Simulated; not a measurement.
# I2Pr2O2, r2SCANh: a self-consistent calculation at fixed positions

Program: an electronic-structure code (development build), plane waves with its own PAW datasets. The cell is a known structure type with other elements put in, at an estimated volume. It was generated, and needn't be a real material.

## Input

Lengths are in Å, energies in eV and positions fractional. Keys for the starting density, mixing and convergence are left out.

```yaml
crystal:
  lattice:
    - [4.063789, 0.0, 0.0]
    - [0.0, 4.063789, 0.0]
    - [0.0, 0.0, 9.325133]
  atoms:
    - { symbol: I, position: [0.25, 0.25, 0.649], spin: 0.0 }
    - { symbol: I, position: [0.75, 0.75, 0.351], spin: 0.0 }
    - { symbol: Pr, position: [0.25, 0.25, 0.206], spin: 2.0 }
    - { symbol: Pr, position: [0.75, 0.75, 0.794], spin: 2.0 }
    - { symbol: O, position: [0.75, 0.25, 0.0], spin: 0.0 }
    - { symbol: O, position: [0.25, 0.75, 0.0], spin: 0.0 }
kpoints:
  mp_grid: { grid: [3, 3, 1], shift: [0, 0, 0] }
magnetization:
  spin_polarized: true
scf:
  occupations: { method: fermi_dirac }
hamiltonian:
  pseudopotentials: { kind: paw }
  xc: r2scanh
basis:
  ecutwfc: 500
```

## Result

The hybrid ran on the mesh above. Its free energy and density were then corrected to a 5×5×2 mesh, by adding the change that an r2SCAN run showed between the two meshes.

- Free energy: -30095.0068 eV per cell, -5015.8345 eV per atom (its zero depends on the PAW datasets)
- Valence electrons: 72
- k-points at the start of the run: 3
- Spin: collinear
- Total spin moment of the cell: about 3.9 μB

Electrons near each atom are the smooth valence density's integral over a sphere (radii in Å: I 1.40, Pr 1.40, O 0.95). The spheres may overlap, only waves up to 11 Å⁻¹ are summed, and the values aren't ionic charges. The spin moments are the program's own, from other spheres that don't overlap.

| Atom | Electrons | Spin moment, μB |
|---|---|---|
| I 1 | 15.25 | -0.01 |
| I 2 | 15.25 | -0.01 |
| Pr 3 | 10.28 | 2.20 |
| Pr 4 | 10.28 | 2.20 |
| O 5 | 5.44 | -0.46 |
| O 6 | 5.44 | -0.46 |

Long-wave Fourier components of the smooth valence density, as its integral over the cell times exp(-iG·r), in electrons:

| h k l | d, Å | Re | Im |
|---|---|---|---|
| 0 0 1 | 9.325 | -0.58 | 0.00 |
| 0 0 2 | 4.663 | -11.6 | 0.00 |
| 0 1 1 | 3.725 | 5.34 | 0.00 |
| 0 1 -1 | 3.725 | -5.34 | 0.00 |
| 1 0 1 | 3.725 | 5.34 | 0.00 |
| 1 0 -1 | 3.725 | -5.34 | 0.00 |
| 0 0 3 | 3.108 | 20.5 | 0.00 |
| 0 1 2 | 3.063 | -25.7 | 0.00 |
| 0 1 -2 | 3.063 | 25.7 | 0.00 |
| 1 0 2 | 3.063 | -25.7 | 0.00 |
| 1 0 -2 | 3.063 | 25.7 | 0.00 |
| 1 1 0 | 2.873 | -21.3 | 0.00 |
| 1 -1 0 | 2.873 | 21.3 | 0.00 |
| 1 1 1 | 2.746 | 16.8 | 0.00 |

This state isn't known to be the ground state. A hybrid can settle in a wrong state on a partly filled d or f shell, so these values are doubtful.
